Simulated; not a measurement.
# S4Li2Cl2, HSE06: a self-consistent calculation at fixed positions

Program: an electronic-structure code (development build), plane waves with its own PAW datasets. The cell is a known structure type with other elements put in, at an estimated volume. It was generated, and needn't be a real material.

## Input

Lengths are in Å, energies in eV and positions fractional. Keys for the starting density, mixing and convergence are left out.

```yaml
crystal:
  lattice:
    - [1.766502, 3.05967, 0.0]
    - [-1.766502, 3.05967, 0.0]
    - [0.0, 0.0, 13.682299]
  atoms:
    - { symbol: S, position: [0.3333, 0.3334, 0.128] }
    - { symbol: S, position: [0.6666, 0.6667, 0.628] }
    - { symbol: S, position: [0.3333, 0.3334, 0.372] }
    - { symbol: S, position: [0.6667, 0.6667, 0.872] }
    - { symbol: Li, position: [0.0, 0.0, 0.0] }
    - { symbol: Li, position: [0.0, 0.0, 0.5] }
    - { symbol: Cl, position: [0.0, 0.0, 0.25] }
    - { symbol: Cl, position: [0.0, 0.0, 0.75] }
kpoints:
  mp_grid: { grid: [4, 4, 1], shift: [0, 0, 0] }
magnetization:
  spin_polarized: false
scf:
  occupations: { method: methfessel_paxton, width: 0.1097 }
hamiltonian:
  pseudopotentials: { kind: paw }
  xc: hse06
basis:
  ecutwfc: 420
```

## Result

The hybrid ran on the mesh above. Its free energy and density were then corrected to a 6×6×2 mesh, by adding the change that a PBE run showed between the two meshes.

- Free energy: -6173.6153 eV per cell, -771.7019 eV per atom (its zero depends on the PAW datasets)
- Valence electrons: 44
- k-points at the start of the run: 7
- Spin: not polarised

Electrons near each atom are the smooth valence density's integral over a sphere (radii in Å: S 1.32, Li 1.40, Cl 1.28). The spheres may overlap, only waves up to 11 Å⁻¹ are summed, and the values aren't ionic charges.

| Atom | Electrons |
|---|---|
| S 1 | 5.01 |
| S 2 | 5.01 |
| S 3 | 5.01 |
| S 4 | 5.01 |
| Li 5 | 2.60 |
| Li 6 | 2.60 |
| Cl 7 | 6.01 |
| Cl 8 | 6.01 |

Long-wave Fourier components of the smooth valence density, as its integral over the cell times exp(-iG·r), in electrons:

| h k l | d, Å | Re | Im |
|---|---|---|---|
| 0 0 2 | 6.841 | -7.66 | 0.00 |
| 0 0 4 | 3.421 | -0.66 | 0.00 |
| 0 1 0 | 3.060 | 5.30 | 0.00 |
| 1 0 0 | 3.060 | 5.31 | 0.00 |
| 1 1 0 | 3.060 | 5.31 | 0.00 |
| 0 1 1 | 2.986 | -6.22 | 0.00 |
| 0 1 -1 | 2.986 | 6.22 | 0.00 |
| 1 0 1 | 2.986 | -6.22 | 0.00 |
| 1 0 -1 | 2.986 | 6.23 | 0.00 |
| 1 1 1 | 2.986 | 6.22 | 0.00 |
| 1 1 -1 | 2.986 | -6.23 | 0.00 |
| 0 1 2 | 2.793 | -2.39 | 0.00 |
| 0 1 -2 | 2.793 | -2.39 | 0.00 |
| 1 0 2 | 2.793 | -2.39 | 0.00 |

This state isn't known to be the ground state.
